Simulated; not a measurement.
# BiKO6Li6, PBE: a self-consistent calculation at fixed positions

Program: an electronic-structure code (development build), plane waves with its own PAW datasets. The cell is a slab in vacuum. It was generated, and needn't be a real material.

## Input

Lengths are in Å, energies in eV and positions fractional. Keys for the starting density, mixing and convergence are left out.

```yaml
crystal:
  lattice:
    - [5.456585, 0.0, 0.0]
    - [-1.222818, 5.286049, 0.0]
    - [0.0, 0.0, 21.28140196]
  atoms:
    - { symbol: Bi, position: [0.810345, 0.780547, 0.57210392] }
    - { symbol: K, position: [0.409237, 0.427049, 0.454626] }
    - { symbol: O, position: [0.899087, 0.264245, 0.39940978] }
    - { symbol: O, position: [0.246907, 0.868226, 0.40146928] }
    - { symbol: O, position: [0.11298, 0.068216, 0.55328708] }
    - { symbol: O, position: [0.955144, 0.572039, 0.50220528] }
    - { symbol: O, position: [0.495584, 0.469425, 0.60059022] }
    - { symbol: O, position: [0.584559, 0.945097, 0.50728309] }
    - { symbol: Li, position: [0.210616, 0.868978, 0.48964403] }
    - { symbol: Li, position: [0.47033, 0.13852, 0.57458599] }
    - { symbol: Li, position: [0.954457, 0.593157, 0.41054858] }
    - { symbol: Li, position: [0.586648, 0.947402, 0.41621399] }
    - { symbol: Li, position: [0.173993, 0.434437, 0.57854702] }
    - { symbol: Li, position: [0.895163, 0.214541, 0.48635794] }
kpoints:
  mp_grid: { grid: [4, 4, 1], shift: [0.0, 0.5, 0.0] }
magnetization:
  spin_polarized: false
scf:
  occupations: { method: fermi_dirac }
  lower_state_search: "off"
hamiltonian:
  pseudopotentials: { kind: paw }
  xc: pbe
efield:
  axis: 3
  dipole_correction: true
basis:
  ecutwfc: 420
```

## Result

- Free energy: -18569.6134 eV per cell, -1326.4010 eV per atom (its zero depends on the PAW datasets)
- Energy extrapolated to zero smearing: -18569.4434 eV per cell
- Valence electrons: 78
- k-points at the start of the run: 8
- Spin: not polarised

Electrons near each atom are the smooth valence density's integral over a sphere (radii in Å: Bi 1.40, K 1.40, O 0.95, Li 1.40). The spheres may overlap, only waves up to 11 Å⁻¹ are summed, and the values aren't ionic charges.

| Atom | Electrons |
|---|---|
| Bi 1 | 13.01 |
| K 2 | 7.86 |
| O 3 | 5.47 |
| O 4 | 5.48 |
| O 5 | 5.71 |
| O 6 | 5.67 |
| O 7 | 5.59 |
| O 8 | 5.65 |
| Li 9 | 4.14 |
| Li 10 | 3.60 |
| Li 11 | 3.86 |
| Li 12 | 3.45 |
| Li 13 | 3.44 |
| Li 14 | 3.78 |

Long-wave Fourier components of the smooth valence density, as its integral over the cell times exp(-iG·r), in electrons:

| h k l | d, Å | Re | Im |
|---|---|---|---|
| 0 0 1 | 21.281 | -70.0 | 1.97 |
| 0 0 2 | 10.641 | 49.0 | -4.00 |
| 0 0 3 | 7.094 | -22.6 | 5.96 |
| 0 0 4 | 5.320 | -0.67 | -7.42 |
| 1 0 0 | 5.316 | 3.66 | 3.58 |
| 0 1 0 | 5.286 | 0.80 | 6.34 |
| 1 0 1 | 5.158 | -7.33 | -5.69 |
| 1 0 -1 | 5.158 | 0.43 | -0.89 |
| 0 1 1 | 5.130 | -4.37 | -7.24 |
| 0 1 -1 | 5.130 | 2.15 | -4.64 |
| 1 0 2 | 4.756 | 9.50 | 5.34 |
| 1 0 -2 | 4.756 | -3.76 | -0.30 |
| 0 1 2 | 4.734 | 7.49 | 5.81 |
| 0 1 -2 | 4.734 | -3.84 | 3.80 |

This state isn't known to be the ground state.
